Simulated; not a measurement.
# Ga2MnCo, PBE: a self-consistent calculation at fixed positions

Program: an electronic-structure code (development build), plane waves with its own PAW datasets. The cell is strained, with displaced atoms. It was generated, and needn't be a real material.

## Input

Lengths are in Å, energies in eV and positions fractional. Keys for the starting density, mixing and convergence are left out.

```yaml
crystal:
  lattice:
    - [0.013972, 3.00358, 2.922784]
    - [2.797043, 0.156026, 2.780729]
    - [2.955104, 3.019586, -0.002035]
  atoms:
    - { symbol: Ga, position: [0.25365, 0.373394, 0.195701] }
    - { symbol: Ga, position: [0.776359, 0.741852, 0.716229] }
    - { symbol: Mn, position: [0.509106, 0.595902, 0.473476] }
    - { symbol: Co, position: [0.972521, 0.000343, 0.942825] }
kpoints:
  mp_grid: { grid: [5, 6, 5], shift: [0.5, 0.0, 0.0] }
magnetization:
  spin_polarized: false
scf:
  occupations: { method: fermi_dirac }
  lower_state_search: "off"
hamiltonian:
  pseudopotentials: { kind: paw }
  xc: pbe
basis:
  ecutwfc: 420
```

## Result

- Free energy: -16589.7374 eV per cell, -4147.4344 eV per atom (its zero depends on the PAW datasets)
- Energy extrapolated to zero smearing: -16589.6435 eV per cell
- Valence electrons: 58
- k-points at the start of the run: 76
- Spin: not polarised

Electrons near each atom are the smooth valence density's integral over a sphere (radii in Å: Ga 1.40, Mn 1.40, Co 1.39). The spheres may overlap, only waves up to 11 Å⁻¹ are summed, and the values aren't ionic charges.

| Atom | Electrons |
|---|---|
| Ga 1 | 12.95 |
| Ga 2 | 12.71 |
| Mn 3 | 15.05 |
| Co 4 | 17.36 |

Long-wave Fourier components of the smooth valence density, as its integral over the cell times exp(-iG·r), in electrons:

| h k l | d, Å | Re | Im |
|---|---|---|---|
| 0 0 1 | 3.396 | 2.69 | 3.21 |
| 1 1 1 | 3.389 | 6.92 | 11.2 |
| 1 0 0 | 3.373 | 3.38 | 2.82 |
| 0 1 0 | 3.155 | -2.92 | 8.84 |
| 1 0 1 | 2.927 | 3.52 | 4.22 |
| 0 1 1 | 2.862 | 4.16 | 1.44 |
| 1 1 0 | 2.847 | 5.17 | 3.24 |
| 1 1 2 | 2.112 | 27.8 | 6.60 |
| 2 1 1 | 2.095 | 27.7 | -1.46 |
| 1 0 -1 | 2.074 | 30.5 | -8.72 |
| 0 1 -1 | 1.991 | 24.1 | -15.8 |
| 1 -1 0 | 1.987 | 27.4 | 8.69 |
| 1 2 1 | 1.968 | 20.4 | -7.18 |
| 2 1 2 | 1.804 | -3.71 | 10.0 |

This state isn't known to be the ground state.
